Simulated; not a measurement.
# Te2Cu3O6Br2, r2SCAN: a self-consistent calculation at fixed positions

Program: an electronic-structure code (development build), plane waves with its own PAW datasets. The cell is strained, with displaced atoms. It was generated, and needn't be a real material.

## Input

Lengths are in Å, energies in eV and positions fractional. Keys for the starting density, mixing and convergence are left out.

```yaml
crystal:
  lattice:
    - [-8.221076, -0.020336, -0.011447]
    - [-1.397714, -3.153594, 4.485461]
    - [-1.382145, 3.145192, 4.484406]
  atoms:
    - { symbol: Te, position: [0.75414, 0.681797, 0.657323] }
    - { symbol: Te, position: [0.241048, 0.33223, 0.348574] }
    - { symbol: Cu, position: [0.658673, 0.074184, 0.073019] }
    - { symbol: Cu, position: [0.353541, 0.920918, 0.903613] }
    - { symbol: O, position: [0.645705, 0.368253, 0.783748] }
    - { symbol: O, position: [0.359063, 0.232178, 0.628845] }
    - { symbol: O, position: [0.364456, 0.634371, 0.23079] }
    - { symbol: O, position: [0.634003, 0.771277, 0.381404] }
    - { symbol: Cu, position: [0.511259, 0.509215, 0.512066] }
    - { symbol: O, position: [0.361933, 0.127019, 0.150858] }
    - { symbol: O, position: [0.628402, 0.855449, 0.849972] }
    - { symbol: Br, position: [0.834305, 0.240259, 0.2169] }
    - { symbol: Br, position: [0.134196, 0.798785, 0.765162] }
kpoints:
  mp_grid: { grid: [3, 4, 4], shift: [0.5, 0.0, 0.5] }
magnetization:
  spin_polarized: false
scf:
  occupations: { method: gaussian, width: 0.0356 }
  lower_state_search: "off"
hamiltonian:
  pseudopotentials: { kind: paw }
  xc: r2scan
basis:
  ecutwfc: 500
```

## Result

- Free energy: -42874.3595 eV per cell, -3298.0277 eV per atom (its zero depends on the PAW datasets)
- Energy extrapolated to zero smearing: -42874.3590 eV per cell
- Valence electrons: 139
- k-points at the start of the run: 24
- Spin: not polarised

Electrons near each atom are the smooth valence density's integral over a sphere (radii in Å: Te 1.40, Cu 1.40, O 0.95, Br 1.40). The spheres may overlap, only waves up to 11 Å⁻¹ are summed, and the values aren't ionic charges.

| Atom | Electrons |
|---|---|
| Te 1 | 14.91 |
| Te 2 | 14.56 |
| Cu 3 | 18.86 |
| Cu 4 | 18.82 |
| O 5 | 5.75 |
| O 6 | 5.78 |
| O 7 | 5.67 |
| O 8 | 5.82 |
| Cu 9 | 19.02 |
| O 10 | 5.70 |
| O 11 | 5.86 |
| Br 12 | 6.11 |
| Br 13 | 6.06 |

Long-wave Fourier components of the smooth valence density, as its integral over the cell times exp(-iG·r), in electrons:

| h k l | d, Å | Re | Im |
|---|---|---|---|
| 1 0 0 | 7.856 | -52.9 | 2.57 |
| 0 1 0 | 5.156 | 4.79 | 2.14 |
| 0 0 1 | 5.155 | 0.03 | 3.90 |
| 1 1 0 | 4.700 | -9.92 | -3.05 |
| 1 0 1 | 4.680 | -7.47 | -0.76 |
| 1 1 1 | 4.510 | 12.8 | 2.21 |
| 0 1 1 | 4.487 | 24.1 | -0.16 |
| 1 0 -1 | 4.016 | 7.07 | 3.77 |
| 1 -1 0 | 4.004 | 7.96 | 1.38 |
| 2 0 0 | 3.928 | -24.3 | -2.62 |
| 2 1 1 | 3.513 | -6.94 | -2.19 |
| 1 -1 -1 | 3.479 | -80.4 | -0.51 |
| 2 1 0 | 3.423 | -13.5 | 6.25 |
| 2 0 1 | 3.408 | -11.8 | 4.43 |

This state isn't known to be the ground state.
